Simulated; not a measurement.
# Ir2Si2La, PBEsol: a self-consistent calculation at fixed positions

Program: an electronic-structure code (development build), plane waves with its own PAW datasets. The cell is a known structure type with other elements put in, at an estimated volume. It was generated, and needn't be a real material.

## Input

Lengths are in Å, energies in eV and positions fractional. Keys for the starting density, mixing and convergence are left out.

```yaml
crystal:
  lattice:
    - [0.0, 4.100665, 0.0]
    - [4.100665, 0.0, 0.0]
    - [2.050333, 2.050333, -5.036354]
  atoms:
    - { symbol: Ir, position: [0.75, 0.25, 0.5] }
    - { symbol: Ir, position: [0.25, 0.75, 0.5] }
    - { symbol: Si, position: [0.375, 0.375, 0.25] }
    - { symbol: Si, position: [0.625, 0.625, 0.75] }
    - { symbol: La, position: [0.0, 0.0, 0.0] }
kpoints:
  mp_grid: { grid: [5, 5, 4], shift: [0.5, 0.5, 0.0] }
magnetization:
  spin_polarized: false
scf:
  occupations: { method: fermi_dirac, width: 0.017 }
  lower_state_search: "off"
hamiltonian:
  pseudopotentials: { kind: paw }
  xc: pbesol
basis:
  ecutwfc: 420
```

## Result

- Free energy: -31007.6691 eV per cell, -6201.5338 eV per atom (its zero depends on the PAW datasets)
- Energy extrapolated to zero smearing: -31007.6679 eV per cell
- Valence electrons: 53
- k-points at the start of the run: 33
- Spin: not polarised

Electrons near each atom are the smooth valence density's integral over a sphere (radii in Å: Ir 1.40, Si 1.40, La 1.40). The spheres may overlap, only waves up to 11 Å⁻¹ are summed, and the values aren't ionic charges.

| Atom | Electrons |
|---|---|
| Ir 1 | 16.28 |
| Ir 2 | 16.28 |
| Si 3 | 4.02 |
| Si 4 | 4.02 |
| La 5 | 8.31 |

Long-wave Fourier components of the smooth valence density, as its integral over the cell times exp(-iG·r), in electrons:

| h k l | d, Å | Re | Im |
|---|---|---|---|
| 0 0 1 | 5.036 | -20.4 | 0.00 |
| 0 1 0 | 3.798 | 3.11 | 0.00 |
| 0 1 1 | 3.798 | 3.12 | 0.00 |
| 1 0 0 | 3.798 | 3.11 | 0.00 |
| 1 0 1 | 3.798 | 3.12 | 0.00 |
| 1 1 1 | 2.900 | -13.6 | 0.00 |
| 1 -1 0 | 2.900 | -13.6 | 0.00 |
| 0 1 -1 | 2.598 | 3.93 | 0.00 |
| 1 0 -1 | 2.598 | 3.93 | 0.00 |
| 0 1 2 | 2.598 | 3.94 | 0.00 |
| 1 0 2 | 2.598 | 3.94 | 0.00 |
| 0 0 2 | 2.518 | 17.7 | 0.00 |
| 1 1 2 | 2.513 | 18.9 | 0.00 |
| 1 1 0 | 2.513 | 18.9 | 0.00 |

This state isn't known to be the ground state.
